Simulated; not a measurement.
# UCu5, r2SCAN: a self-consistent calculation at fixed positions

Program: an electronic-structure code (development build), plane waves with its own PAW datasets. The cell matches entry 2310271 of the Crystallography Open Database, at 1.008 times its volume per atom.

## Input

Lengths are in Å, energies in eV and positions fractional. Keys for the starting density, mixing and convergence are left out.

```yaml
crystal:
  lattice:
    - [0.0, 3.5259238, 3.5259238]
    - [3.5259238, 0.0, 3.5259238]
    - [3.5259238, 3.5259238, 0.0]
  atoms:
    - { symbol: U, position: [0.0, 0.0, 0.0], spin: 2.0 }
    - { symbol: Cu, position: [0.25, 0.25, 0.25], spin: 1.0 }
    - { symbol: Cu, position: [0.625, 0.625, 0.625], spin: 1.0 }
    - { symbol: Cu, position: [0.125, 0.625, 0.625], spin: 1.0 }
    - { symbol: Cu, position: [0.625, 0.625, 0.125], spin: 1.0 }
    - { symbol: Cu, position: [0.625, 0.125, 0.625], spin: 1.0 }
kpoints:
  mp_grid: { grid: [5, 5, 5], shift: [0.0, 0.0, 0.0] }
magnetization:
  spin_polarized: true
scf:
  occupations: { method: fermi_dirac }
hamiltonian:
  pseudopotentials: { kind: paw }
  xc: r2scan
basis:
  ecutwfc: 500
```

## Result

- Free energy: -47255.1302 eV per cell, -7875.8550 eV per atom (its zero depends on the PAW datasets)
- Energy extrapolated to zero smearing: -47255.0549 eV per cell
- Valence electrons: 109
- k-points at the start of the run: 63 (the crystal's symmetry wasn't imposed)
- Spin: collinear
- Total spin moment of the cell: about 2.1 μB

Electrons near each atom are the smooth valence density's integral over a sphere (radii in Å: U 1.40, Cu 1.40). The spheres may overlap, only waves up to 11 Å⁻¹ are summed, and the values aren't ionic charges. The spin moments are the program's own, from other spheres that don't overlap.

| Atom | Electrons | Spin moment, μB |
|---|---|---|
| U 1 | 10.80 | 2.08 |
| Cu 2 | 18.28 | -0.01 |
| Cu 3 | 18.81 | -0.02 |
| Cu 4 | 18.81 | -0.02 |
| Cu 5 | 18.81 | -0.02 |
| Cu 6 | 18.81 | -0.02 |

Long-wave Fourier components of the smooth valence density, as the integral over the cell of the density times exp(-iG·r), in electrons:

| h k l | d, Å | Re | Im |
|---|---|---|---|
| 0 0 1 | 4.071 | -14.9 | 6.74 |
| 0 1 0 | 4.071 | -14.9 | 6.74 |
| 1 0 0 | 4.071 | -14.9 | 6.74 |
| 1 1 1 | 4.071 | -14.9 | -6.74 |
| 0 1 1 | 3.526 | -8.70 | 0.00 |
| 1 0 1 | 3.526 | -8.70 | 0.00 |
| 1 1 0 | 3.526 | -8.70 | 0.00 |
| 0 1 -1 | 2.493 | 17.0 | 0.00 |
| 1 0 -1 | 2.493 | 17.0 | 0.00 |
| 1 1 2 | 2.493 | 17.0 | 0.00 |
| 1 -1 0 | 2.493 | 17.0 | 0.00 |
| 1 2 1 | 2.493 | 17.0 | 0.00 |
| 2 1 1 | 2.493 | 17.0 | 0.00 |
| 0 1 2 | 2.126 | 19.3 | 28.7 |

This state isn't known to be the ground state. An open f shell has many self-consistent states, and a run often ends in a higher one.
